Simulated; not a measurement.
# Sm2In4Rh2, PBE: a self-consistent calculation at fixed positions

Program: an electronic-structure code (development build), plane waves with its own PAW datasets. The cell matches entry 7222785 of the Crystallography Open Database, at 0.986 times its volume per atom.

## Input

Lengths are in Å, energies in eV and positions fractional. Keys for the starting density, mixing and convergence are left out.

```yaml
crystal:
  lattice:
    - [2.18034556, 5.02310607, 0.0]
    - [2.18034556, -5.02310607, 0.0]
    - [0.0, 0.0, -7.84645698]
  atoms:
    - { symbol: Sm, position: [0.06674, 0.93326, 0.75], spin: -5.0 }
    - { symbol: Sm, position: [0.93326, 0.06674, 0.25], spin: -5.0 }
    - { symbol: In, position: [0.35494, 0.64506, 0.94915] }
    - { symbol: In, position: [0.64506, 0.35494, 0.44915] }
    - { symbol: In, position: [0.64506, 0.35494, 0.05085] }
    - { symbol: In, position: [0.35494, 0.64506, 0.55085] }
    - { symbol: Rh, position: [0.7854, 0.2146, 0.75], spin: 1.0 }
    - { symbol: Rh, position: [0.2146, 0.7854, 0.25], spin: 1.0 }
kpoints:
  mp_grid: { grid: [5, 5, 3], shift: [0.5, 0.5, 0.5] }
magnetization:
  spin_polarized: true
scf:
  occupations: { method: gaussian, width: 0.0358 }
  lower_state_search: "off"
hamiltonian:
  pseudopotentials: { kind: paw }
  xc: pbe
basis:
  ecutwfc: 420
```

## Result

- Free energy: -51690.4405 eV per cell, -6461.3051 eV per atom (its zero depends on the PAW datasets)
- Energy extrapolated to zero smearing: -51690.4322 eV per cell
- Valence electrons: 118
- k-points at the start of the run: 18
- Spin: collinear
- Total spin moment of the cell: about -11.6 μB

Electrons near each atom are the smooth valence density's integral over a sphere (radii in Å: Sm 1.40, In 1.40, Rh 1.40). The spheres may overlap, only waves up to 11 Å⁻¹ are summed, and the values aren't ionic charges. The spin moments are the program's own, from other spheres that don't overlap.

| Atom | Electrons | Spin moment, μB |
|---|---|---|
| Sm 1 | 13.81 | -5.51 |
| Sm 2 | 13.81 | -5.51 |
| In 3 | 11.62 | 0.00 |
| In 4 | 11.62 | 0.00 |
| In 5 | 11.62 | 0.00 |
| In 6 | 11.62 | 0.00 |
| Rh 7 | 16.38 | 0.07 |
| Rh 8 | 16.38 | 0.07 |

Long-wave Fourier components of the smooth valence density, as its integral over the cell times exp(-iG·r), in electrons:

| h k l | d, Å | Re | Im |
|---|---|---|---|
| 1 -1 0 | 5.023 | -19.7 | 0.00 |
| 1 -1 1 | 4.231 | -6.36 | 0.00 |
| 1 -1 -1 | 4.231 | 6.36 | 0.00 |
| 0 1 0 | 4.000 | 2.90 | 0.00 |
| 1 0 0 | 4.000 | 2.90 | 0.00 |
| 0 0 2 | 3.923 | -17.9 | 0.00 |
| 0 1 1 | 3.564 | 7.01 | 0.00 |
| 0 1 -1 | 3.564 | -7.01 | 0.00 |
| 1 0 1 | 3.564 | -7.01 | 0.00 |
| 1 0 -1 | 3.564 | 7.01 | 0.00 |
| 1 -1 2 | 3.092 | 1.74 | 0.00 |
| 1 -1 -2 | 3.092 | 1.74 | 0.00 |
| 0 1 2 | 2.801 | -33.3 | 0.00 |
| 0 1 -2 | 2.801 | -33.3 | 0.00 |

This state isn't known to be the ground state. An open f shell has many self-consistent states, and a run often ends in a higher one.
